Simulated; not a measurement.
# Pr2Co2Mg3, a composed functional +U: a self-consistent calculation at fixed positions

Program: an electronic-structure code (development build), plane waves with its own PAW datasets. The cell is a known structure type with other elements put in, then strained and with its atoms displaced. It was generated, and needn't be a real material.

## Input

Lengths are in Å, energies in eV and positions fractional. Keys for the starting density, mixing and convergence are left out.

```yaml
crystal:
  lattice:
    - [4.113516, 0.002652, -0.01665]
    - [2.049693, -10.825215, -0.017392]
    - [0.015309, -0.003129, -3.77635]
  atoms:
    - { symbol: Pr, position: [0.167788, 0.651989, 0.997162] }
    - { symbol: Pr, position: [0.831917, 0.349604, 0.983293] }
    - { symbol: Co, position: [0.284517, 0.426042, 0.499213] }
    - { symbol: Co, position: [0.7016, 0.572425, 0.506673] }
    - { symbol: Mg, position: [0.414949, 0.15527, 0.493682] }
    - { symbol: Mg, position: [0.563859, 0.838881, 0.501516] }
    - { symbol: Mg, position: [0.99686, 0.003596, 0.000836] }
kpoints:
  mp_grid: { grid: [5, 2, 5], shift: [0.0, 0.0, 0.5] }
magnetization:
  spin_polarized: false
scf:
  occupations: { method: fermi_dirac }
hamiltonian:
  pseudopotentials: { kind: paw }
  xc: { exchange: r2scan, correlation: pbe }
  hubbard:
    projectors: all-electron-ortho-atomic
    sites:
      - { species: Co, l: d, u_eff: 5.6 }
      - { species: Pr, l: f, u_eff: 2.93 }
basis:
  ecutwfc: 500
```

## Result

- Free energy: -29923.5078 eV per cell, -4274.7868 eV per atom (its zero depends on the PAW datasets)
- Energy extrapolated to zero smearing: -29923.4336 eV per cell
- Valence electrons: 90
- k-points at the start of the run: 26
- Spin: not polarised

Electrons near each atom are the smooth valence density's integral over a sphere (radii in Å: Pr 1.40, Co 1.39, Mg 1.40). The spheres may overlap, only waves up to 11 Å⁻¹ are summed, and the values aren't ionic charges.

| Atom | Electrons |
|---|---|
| Pr 1 | 10.38 |
| Pr 2 | 10.40 |
| Co 3 | 16.52 |
| Co 4 | 16.59 |
| Mg 5 | 8.79 |
| Mg 6 | 8.80 |
| Mg 7 | 8.75 |

Eigenvalues of the Hubbard occupation matrices (for one spin):

- Pr 1 4f: 0.01 0.01 0.01 0.01 0.02 0.02 0.99
- Pr 2 4f: 0.01 0.01 0.01 0.01 0.01 0.03 0.99
- Co 3 3d: 0.14 0.91 0.93 0.96 0.96
- Co 4 3d: 0.26 0.88 0.89 0.96 0.96

Long-wave Fourier components of the smooth valence density, as its integral over the cell times exp(-iG·r), in electrons:

| h k l | d, Å | Re | Im |
|---|---|---|---|
| 0 1 0 | 10.826 | -23.6 | -0.09 |
| 0 2 0 | 5.413 | 14.0 | -0.45 |
| 1 0 0 | 4.042 | -5.94 | -1.10 |
| 1 1 0 | 4.040 | -4.90 | -1.53 |
| 0 0 1 | 3.776 | -21.2 | 1.15 |
| 0 3 0 | 3.609 | 0.71 | -1.59 |
| 1 -1 0 | 3.576 | 10.4 | 0.81 |
| 1 2 0 | 3.572 | 10.2 | 0.81 |
| 0 1 1 | 3.567 | 15.7 | -1.33 |
| 0 1 -1 | 3.564 | 15.9 | 0.93 |
| 0 2 1 | 3.100 | -6.54 | -0.09 |
| 0 2 -1 | 3.095 | -5.89 | -0.32 |
| 1 -2 0 | 2.984 | 1.95 | 0.14 |
| 1 3 0 | 2.981 | 3.68 | -0.47 |

This state isn't known to be the ground state.
